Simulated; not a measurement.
# Te2Yb2, r2SCAN: a self-consistent calculation at fixed positions

Program: an electronic-structure code (development build), plane waves with its own PAW datasets. The cell matches entry 1539725 of the Crystallography Open Database, at 1.013 times its volume per atom.

## Input

Lengths are in Å, energies in eV and positions fractional. Keys for the starting density, mixing and convergence are left out.

```yaml
crystal:
  lattice:
    - [3.194002, 3.194002, 6.388004]
    - [-3.194002, 3.194002, 0.0]
    - [3.194002, 3.194002, 0.0]
  atoms:
    - { symbol: Te, position: [0.0, 0.0, 0.0] }
    - { symbol: Te, position: [0.5, 0.5, 0.0] }
    - { symbol: Yb, position: [0.0, 0.5, 0.5] }
    - { symbol: Yb, position: [0.5, 0.0, 0.5] }
kpoints:
  mp_grid: { grid: [3, 4, 5], shift: [0.0, 0.5, 0.5] }
magnetization:
  spin_polarized: true
scf:
  occupations: { method: methfessel_paxton, width: 0.2934 }
hamiltonian:
  pseudopotentials: { kind: paw }
  xc: r2scan
basis:
  ecutwfc: 500
```

## Result

- Free energy: -41608.4735 eV per cell, -10402.1184 eV per atom (its zero depends on the PAW datasets)
- Energy extrapolated to zero smearing: -41608.5194 eV per cell
- Valence electrons: 80
- k-points at the start of the run: 16
- Spin: collinear
- Total spin moment of the cell: about 0.3 μB

Electrons near each atom are the smooth valence density's integral over a sphere (radii in Å: Te 1.40, Yb 1.40). The spheres may overlap, only waves up to 11 Å⁻¹ are summed, and the values aren't ionic charges. The spin moments are the program's own, from other spheres that don't overlap.

| Atom | Electrons | Spin moment, μB |
|---|---|---|
| Te 1 | 14.26 | 0.00 |
| Te 2 | 14.26 | 0.00 |
| Yb 3 | 22.00 | 0.18 |
| Yb 4 | 22.00 | 0.18 |

Long-wave Fourier components of the smooth valence density, as its integral over the cell times exp(-iG·r), in electrons:

| h k l | d, Å | Re | Im |
|---|---|---|---|
| 0 0 1 | 3.688 | -14.4 | 0.00 |
| 1 1 0 | 3.688 | -14.4 | 0.00 |
| 1 -1 0 | 3.688 | -14.4 | 0.00 |
| 2 0 1 | 3.688 | -14.4 | 0.00 |
| 1 1 1 | 3.194 | 54.0 | 0.00 |
| 1 -1 1 | 3.194 | 54.0 | 0.00 |
| 2 0 0 | 3.194 | 54.0 | 0.00 |
| 0 2 0 | 2.259 | 40.9 | 0.00 |
| 1 1 -1 | 2.259 | 40.9 | 0.00 |
| 1 -1 -1 | 2.259 | 40.9 | 0.00 |
| 2 0 2 | 2.259 | 40.9 | 0.00 |
| 3 1 1 | 2.259 | 40.9 | 0.00 |
| 3 -1 1 | 2.259 | 40.9 | 0.00 |
| 0 2 1 | 1.926 | -11.9 | 0.00 |

This state isn't known to be the ground state.
